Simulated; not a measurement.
# Ba2FeMoO6, r2SCAN: a self-consistent calculation at fixed positions

Program: an electronic-structure code (development build), plane waves with its own PAW datasets. The cell is a slab in vacuum. It was generated, and needn't be a real material.

## Input

Lengths are in Å, energies in eV and positions fractional. Keys for the starting density, mixing and convergence are left out.

```yaml
crystal:
  lattice:
    - [5.594302, 0.0, 0.0]
    - [2.815503, -4.881481, 0.0]
    - [0.0, 0.0, 20.76165494]
  atoms:
    - { symbol: Ba, position: [0.271157, 0.290506, 0.4094086] }
    - { symbol: Ba, position: [0.973087, 0.92278, 0.5319969] }
    - { symbol: Fe, position: [0.666686, 0.559273, 0.47057093], spin: 4.0 }
    - { symbol: Mo, position: [0.304044, 0.233763, 0.5905914], spin: 2.0 }
    - { symbol: O, position: [0.459622, 0.445151, 0.5302088] }
    - { symbol: O, position: [0.292568, 0.807334, 0.41341226] }
    - { symbol: O, position: [0.792117, 0.799173, 0.41410337] }
    - { symbol: O, position: [0.964085, 0.426579, 0.5255535] }
    - { symbol: O, position: [0.824112, 0.24532, 0.41122052] }
    - { symbol: O, position: [0.479746, 0.935992, 0.52213148] }
kpoints:
  mp_grid: { grid: [4, 4, 1], shift: [0.5, 0.5, 0.0] }
magnetization:
  spin_polarized: true
scf:
  occupations: { method: fermi_dirac }
hamiltonian:
  pseudopotentials: { kind: paw }
  xc: r2scan
efield:
  axis: 3
  dipole_correction: true
  amplitude: 0.255
basis:
  ecutwfc: 500
```

## Result

- Free energy: -24790.6054 eV per cell, -2479.0605 eV per atom (its zero depends on the PAW datasets)
- Energy extrapolated to zero smearing: -24790.5678 eV per cell
- Valence electrons: 86
- k-points at the start of the run: 8
- Spin: collinear
- Total spin moment of the cell: about 6.0 μB

Electrons near each atom are the smooth valence density's integral over a sphere (radii in Å: Ba 1.40, Fe 1.40, Mo 1.40, O 0.95). The spheres may overlap, only waves up to 11 Å⁻¹ are summed, and the values aren't ionic charges. The spin moments are the program's own, from other spheres that don't overlap.

| Atom | Electrons | Spin moment, μB |
|---|---|---|
| Ba 1 | 7.37 | 0.01 |
| Ba 2 | 7.38 | 0.01 |
| Fe 3 | 15.81 | 3.32 |
| Mo 4 | 12.40 | 1.66 |
| O 5 | 5.61 | 0.06 |
| O 6 | 5.40 | -0.65 |
| O 7 | 5.42 | -0.53 |
| O 8 | 5.69 | 0.10 |
| O 9 | 5.49 | -0.06 |
| O 10 | 5.62 | 0.02 |

Long-wave Fourier components of the smooth valence density, as its integral over the cell times exp(-iG·r), in electrons:

| h k l | d, Å | Re | Im |
|---|---|---|---|
| 0 0 1 | 20.762 | -77.9 | -5.37 |
| 0 0 2 | 10.381 | 56.9 | 8.57 |
| 0 0 3 | 6.921 | -30.4 | -8.26 |
| 0 0 4 | 5.190 | 6.96 | 4.49 |
| 0 1 0 | 4.881 | -8.89 | -6.19 |
| 1 1 0 | 4.862 | -8.79 | -10.5 |
| 1 0 0 | 4.846 | -8.05 | 0.62 |
| 0 1 1 | 4.752 | 14.9 | 5.95 |
| 0 1 -1 | 4.752 | 3.35 | 2.49 |
| 1 1 1 | 4.734 | 2.80 | 5.68 |
| 1 1 -1 | 4.734 | 11.3 | 15.6 |
| 1 0 1 | 4.719 | 14.5 | -3.59 |
| 1 0 -1 | 4.719 | 0.82 | -0.97 |
| 0 1 2 | 4.417 | -19.6 | -2.60 |

This state isn't known to be the ground state.
